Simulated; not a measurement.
# NaZn4As3, r2SCAN: a self-consistent calculation at fixed positions

Program: an electronic-structure code (development build), plane waves with its own PAW datasets. The cell is strained, with displaced atoms. It was generated, and needn't be a real material.

## Input

Lengths are in Å, energies in eV and positions fractional. Keys for the starting density, mixing and convergence are left out.

```yaml
crystal:
  lattice:
    - [2.062937, 3.592186, -0.01298]
    - [-2.062128, 3.591719, -0.015912]
    - [0.007434, -2.438457, 11.020776]
  atoms:
    - { symbol: Na, position: [0.501299, 0.492429, 0.491519] }
    - { symbol: Zn, position: [0.119567, 0.104247, 0.27874] }
    - { symbol: Zn, position: [0.858505, 0.958704, 0.714634] }
    - { symbol: Zn, position: [0.316394, 0.294492, 0.9086] }
    - { symbol: Zn, position: [0.719622, 0.681916, 0.098446] }
    - { symbol: As, position: [0.253666, 0.209772, 0.682572] }
    - { symbol: As, position: [0.79153, 0.780936, 0.328279] }
    - { symbol: As, position: [0.028799, 0.994727, 0.995016] }
kpoints:
  mp_grid: { grid: [5, 5, 2], shift: [0.5, 0.5, 0.0] }
magnetization:
  spin_polarized: false
scf:
  occupations: { method: fermi_dirac }
  lower_state_search: "off"
hamiltonian:
  pseudopotentials: { kind: paw }
  xc: r2scan
basis:
  ecutwfc: 500
```

## Result

- Free energy: -29387.4280 eV per cell, -3673.4285 eV per atom (its zero depends on the PAW datasets)
- Energy extrapolated to zero smearing: -29387.4245 eV per cell
- Valence electrons: 102
- k-points at the start of the run: 26
- Spin: not polarised

Electrons near each atom are the smooth valence density's integral over a sphere (radii in Å: Na 1.40, Zn 1.40, As 1.40). The spheres may overlap, only waves up to 11 Å⁻¹ are summed, and the values aren't ionic charges.

| Atom | Electrons |
|---|---|
| Na 1 | 8.27 |
| Zn 2 | 11.32 |
| Zn 3 | 11.45 |
| Zn 4 | 11.25 |
| Zn 5 | 11.18 |
| As 6 | 14.39 |
| As 7 | 14.29 |
| As 8 | 14.25 |

Long-wave Fourier components of the smooth valence density, as its integral over the cell times exp(-iG·r), in electrons:

| h k l | d, Å | Re | Im |
|---|---|---|---|
| 0 0 1 | 11.011 | 7.52 | -0.08 |
| 0 0 2 | 5.505 | -6.72 | 1.61 |
| 0 0 3 | 3.670 | 33.0 | -1.43 |
| 1 1 -1 | 3.574 | 16.8 | -4.40 |
| 1 0 0 | 3.556 | 13.6 | -0.90 |
| 0 1 0 | 3.554 | 18.9 | -3.51 |
| 1 1 0 | 3.504 | -12.0 | 0.87 |
| 0 1 -1 | 3.500 | -13.7 | -3.81 |
| 1 0 -1 | 3.498 | -6.65 | 1.31 |
| 1 1 -2 | 3.304 | 29.1 | -1.56 |
| 1 0 1 | 3.280 | 25.2 | -6.48 |
| 0 1 1 | 3.276 | 27.7 | 3.39 |
| 0 1 -2 | 3.152 | -17.0 | 3.43 |
| 1 0 -2 | 3.150 | -14.6 | -2.10 |

This state isn't known to be the ground state.
